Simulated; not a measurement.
# Cl4Rb2Ti, PBE with spin-orbit coupling: a self-consistent calculation at fixed positions

Program: an electronic-structure code (development build), plane waves with its own PAW datasets. The cell is a known structure type with other elements put in, at an estimated volume. It was generated, and needn't be a real material.

## Input

Lengths are in Å, energies in eV and positions fractional. Keys for the starting density, mixing and convergence are left out.

```yaml
crystal:
  lattice:
    - [0.0, 5.02843548, 0.0]
    - [5.02843548, 0.0, 0.0]
    - [2.51421724, 2.51421724, -8.03553957]
  atoms:
    - { symbol: Cl, position: [0.1546, 0.1546, 0.6908] }
    - { symbol: Cl, position: [0.8454, 0.8454, 0.3092] }
    - { symbol: Rb, position: [0.3551, 0.3551, 0.2898] }
    - { symbol: Rb, position: [0.6449, 0.6449, 0.7102] }
    - { symbol: Cl, position: [0.5, 0.0, 0.0] }
    - { symbol: Cl, position: [0.0, 0.5, 0.0] }
    - { symbol: Ti, position: [0.0, 0.0, 0.0], spin: 1, spin_axis: [0.0, 1.0, 0.0] }
kpoints:
  mp_grid: { grid: [4, 4, 3], shift: [0.5, 0.5, 0.5] }
magnetization:
  noncollinear: true
  spin_orbit: true
scf:
  occupations: { method: gaussian, width: 0.1713 }
hamiltonian:
  pseudopotentials: { kind: paw_fr }
  xc: pbe
basis:
  ecutwfc: 420
```

## Result

- Free energy: -13365.5463 eV per cell, -1909.3638 eV per atom (its zero depends on the PAW datasets)
- Energy extrapolated to zero smearing: -13365.5195 eV per cell
- Valence electrons: 58
- k-points at the start of the run: 24
- Spin: spinor wavefunctions
- Total spin moment of the cell: about (0.0, 2.0, 0.0) μB

Electrons near each atom are the smooth valence density's integral over a sphere (radii in Å: Cl 1.28, Rb 1.40, Ti 1.40). The spheres may overlap, only waves up to 11 Å⁻¹ are summed, and the values aren't ionic charges. The spin moments are the program's own, under a smooth weight round each atom that overlaps its neighbours', so an atom can show some of a neighbour's spin and they needn't add up to the total.

| Atom | Electrons | Spin moment (x, y, z), μB |
|---|---|---|
| Cl 1 | 6.25 | 0.00, 0.03, 0.00 |
| Cl 2 | 6.25 | 0.00, 0.03, 0.00 |
| Rb 3 | 7.45 | 0.00, 0.00, 0.00 |
| Rb 4 | 7.45 | 0.00, 0.00, 0.00 |
| Cl 5 | 6.29 | 0.00, 0.04, 0.00 |
| Cl 6 | 6.29 | 0.00, 0.04, 0.00 |
| Ti 7 | 10.85 | 0.00, 1.41, 0.00 |

Long-wave Fourier components of the smooth valence density, as its integral over the cell times exp(-iG·r), in electrons:

| h k l | d, Å | Re | Im |
|---|---|---|---|
| 0 0 1 | 8.036 | 15.3 | 0.00 |
| 0 1 0 | 4.799 | 7.92 | 0.00 |
| 0 1 1 | 4.799 | 7.92 | 0.00 |
| 1 0 0 | 4.799 | 7.92 | 0.00 |
| 1 0 1 | 4.799 | 7.92 | 0.00 |
| 0 0 2 | 4.018 | 1.36 | 0.00 |
| 0 1 2 | 3.666 | 9.04 | 0.00 |
| 0 1 -1 | 3.666 | 9.04 | 0.00 |
| 1 0 2 | 3.666 | 9.04 | 0.00 |
| 1 0 -1 | 3.666 | 9.04 | 0.00 |
| 1 1 1 | 3.556 | 18.3 | 0.00 |
| 1 -1 0 | 3.556 | 18.3 | 0.00 |
| 1 1 0 | 3.252 | -5.29 | 0.00 |
| 1 1 2 | 3.252 | -5.29 | 0.00 |

This state isn't known to be the ground state.
